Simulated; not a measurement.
# Co2Be2S2, PBEsol +U: a self-consistent calculation at fixed positions

Program: an electronic-structure code (development build), plane waves with its own PAW datasets. The cell is a known structure type with other elements put in, then strained and with its atoms displaced. It was generated, and needn't be a real material.

## Input

Lengths are in Å, energies in eV and positions fractional. Keys for the starting density, mixing and convergence are left out.

```yaml
crystal:
  lattice:
    - [4.101413, -0.031346, -0.018475]
    - [-0.037644, 4.903165, 0.001539]
    - [-0.013679, 0.000949, 3.049396]
  atoms:
    - { symbol: Co, position: [0.290262, 0.98422, 0.038994], spin: 3.0 }
    - { symbol: Co, position: [0.733402, 0.484757, 0.484976], spin: -3.0 }
    - { symbol: Be, position: [0.015968, 0.380095, 0.016796] }
    - { symbol: Be, position: [0.960664, 0.878268, 0.511175] }
    - { symbol: S, position: [0.440251, 0.611995, 0.953194] }
    - { symbol: S, position: [0.574938, 0.116945, 0.516559] }
kpoints:
  mp_grid: { grid: [5, 4, 6], shift: [0.5, 0.0, 0.0] }
magnetization:
  spin_polarized: true
scf:
  occupations: { method: cold, width: 0.0182 }
  lower_state_search: "off"
hamiltonian:
  pseudopotentials: { kind: paw }
  xc: pbesol
  hubbard:
    projectors: all-electron-ortho-atomic
    sites: [{ l: d, u_eff: 2.06, site: 0 }, { l: d, u_eff: 2.06, site: 1 }]
    double_counting: amf
basis:
  ecutwfc: 420
```

## Result

- Free energy: -12133.7222 eV per cell, -2022.2870 eV per atom (its zero depends on the PAW datasets)
- Energy extrapolated to zero smearing: -12133.7222 eV per cell
- Valence electrons: 50
- k-points at the start of the run: 62
- Spin: collinear
- Total spin moment of the cell: about 0.0 μB

Electrons near each atom are the smooth valence density's integral over a sphere (radii in Å: Co 1.39, Be 1.31, S 1.32). The spheres may overlap, only waves up to 11 Å⁻¹ are summed, and the values aren't ionic charges. The spin moments are the program's own, from other spheres that don't overlap.

| Atom | Electrons | Spin moment, μB |
|---|---|---|
| Co 1 | 18.17 | -0.01 |
| Co 2 | 18.35 | -0.01 |
| Be 3 | 2.66 | 0.00 |
| Be 4 | 2.58 | 0.00 |
| S 5 | 6.22 | 0.00 |
| S 6 | 6.42 | 0.00 |

Long-wave Fourier components of the smooth valence density, as its integral over the cell times exp(-iG·r), in electrons:

| h k l | d, Å | Re | Im |
|---|---|---|---|
| 0 1 0 | 4.903 | -0.12 | -0.05 |
| 1 0 0 | 4.101 | -9.94 | 0.88 |
| 1 -1 0 | 3.170 | -5.66 | -23.2 |
| 1 1 0 | 3.122 | 2.04 | -23.5 |
| 0 0 1 | 3.049 | -0.47 | -3.30 |
| 0 1 1 | 2.590 | 19.3 | 2.30 |
| 0 1 -1 | 2.589 | 19.5 | 6.23 |
| 1 0 -1 | 2.458 | -0.06 | -23.3 |
| 0 2 0 | 2.451 | 22.6 | 1.68 |
| 1 0 1 | 2.437 | -3.06 | -22.9 |
| 1 -1 -1 | 2.205 | 1.50 | 1.42 |
| 1 -1 1 | 2.189 | -5.72 | 3.28 |
| 1 1 -1 | 2.189 | 1.13 | -1.96 |
| 1 1 1 | 2.174 | -5.75 | -0.98 |

This state isn't known to be the ground state.
